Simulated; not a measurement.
# Br8Pa2, r2SCAN +U: a self-consistent calculation at fixed positions

Program: an electronic-structure code (development build), plane waves with its own PAW datasets. The cell matches entry 1527192 of the Crystallography Open Database, at 0.987 times its volume per atom.

## Input

Lengths are in Å, energies in eV and positions fractional. Keys for the starting density, mixing and convergence are left out.

```yaml
crystal:
  lattice:
    - [-4.393305, 4.393305, 3.961642]
    - [4.393305, -4.393305, 3.961642]
    - [4.393305, 4.393305, -3.961642]
  atoms:
    - { symbol: Br, position: [0.361, 0.804, 0.557] }
    - { symbol: Br, position: [0.804, 0.747, 0.443] }
    - { symbol: Br, position: [0.747, 0.804, 0.943] }
    - { symbol: Br, position: [0.804, 0.361, 0.057] }
    - { symbol: Br, position: [0.639, 0.196, 0.443] }
    - { symbol: Br, position: [0.196, 0.639, 0.943] }
    - { symbol: Br, position: [0.253, 0.196, 0.057] }
    - { symbol: Br, position: [0.196, 0.253, 0.557] }
    - { symbol: Pa, position: [0.125, 0.875, 0.25] }
    - { symbol: Pa, position: [0.875, 0.125, 0.75] }
kpoints:
  mp_grid: { grid: [3, 3, 3], shift: [0.0, 0.0, 0.0] }
magnetization:
  spin_polarized: false
scf:
  occupations: { method: methfessel_paxton, width: 0.1658 }
  lower_state_search: "off"
hamiltonian:
  pseudopotentials: { kind: paw }
  xc: r2scan
  hubbard:
    projectors: all-electron-ortho-atomic
    sites: [{ species: Pa, l: f, u_eff: 4.52 }]
basis:
  ecutwfc: 500
```

## Result

- Free energy: -49668.8590 eV per cell, -4966.8859 eV per atom (its zero depends on the PAW datasets)
- Energy extrapolated to zero smearing: -49668.8452 eV per cell
- Valence electrons: 82
- k-points at the start of the run: 6
- Spin: not polarised

Electrons near each atom are the smooth valence density's integral over a sphere (radii in Å: Br 1.40, Pa 1.40). The spheres may overlap, only waves up to 11 Å⁻¹ are summed, and the values aren't ionic charges.

| Atom | Electrons |
|---|---|
| Br 1 | 6.19 |
| Br 2 | 6.19 |
| Br 3 | 6.19 |
| Br 4 | 6.19 |
| Br 5 | 6.19 |
| Br 6 | 6.19 |
| Br 7 | 6.19 |
| Br 8 | 6.19 |
| Pa 9 | 9.56 |
| Pa 10 | 9.56 |

Eigenvalues of the Hubbard occupation matrices (for one spin):

- Pa 9 5f: 0.01 0.02 0.03 0.03 0.06 0.06 0.54
- Pa 10 5f: 0.01 0.02 0.03 0.03 0.06 0.06 0.54

Long-wave Fourier components of the smooth valence density, as its integral over the cell times exp(-iG·r), in electrons:

| h k l | d, Å | Re | Im |
|---|---|---|---|
| 0 1 0 | 5.884 | 13.3 | 0.00 |
| 0 1 -1 | 5.884 | -13.3 | 0.00 |
| 1 0 0 | 5.884 | 13.3 | 0.00 |
| 1 0 -1 | 5.884 | 13.3 | 0.00 |
| 1 -1 1 | 4.393 | -19.4 | 0.00 |
| 1 -1 -1 | 4.393 | 19.4 | 0.00 |
| 0 1 1 | 3.520 | -0.30 | 0.00 |
| 0 1 -2 | 3.520 | 0.30 | 0.00 |
| 1 0 1 | 3.520 | 0.30 | 0.00 |
| 1 0 -2 | 3.520 | 0.30 | 0.00 |
| 1 -2 0 | 3.520 | 0.30 | 0.00 |
| 1 -2 1 | 3.520 | 0.30 | 0.00 |
| 2 -1 0 | 3.520 | 0.30 | 0.00 |
| 2 -1 -1 | 3.520 | -0.30 | 0.00 |

A later search on this cell and these settings reached a lower state, so the state above isn't the ground state.
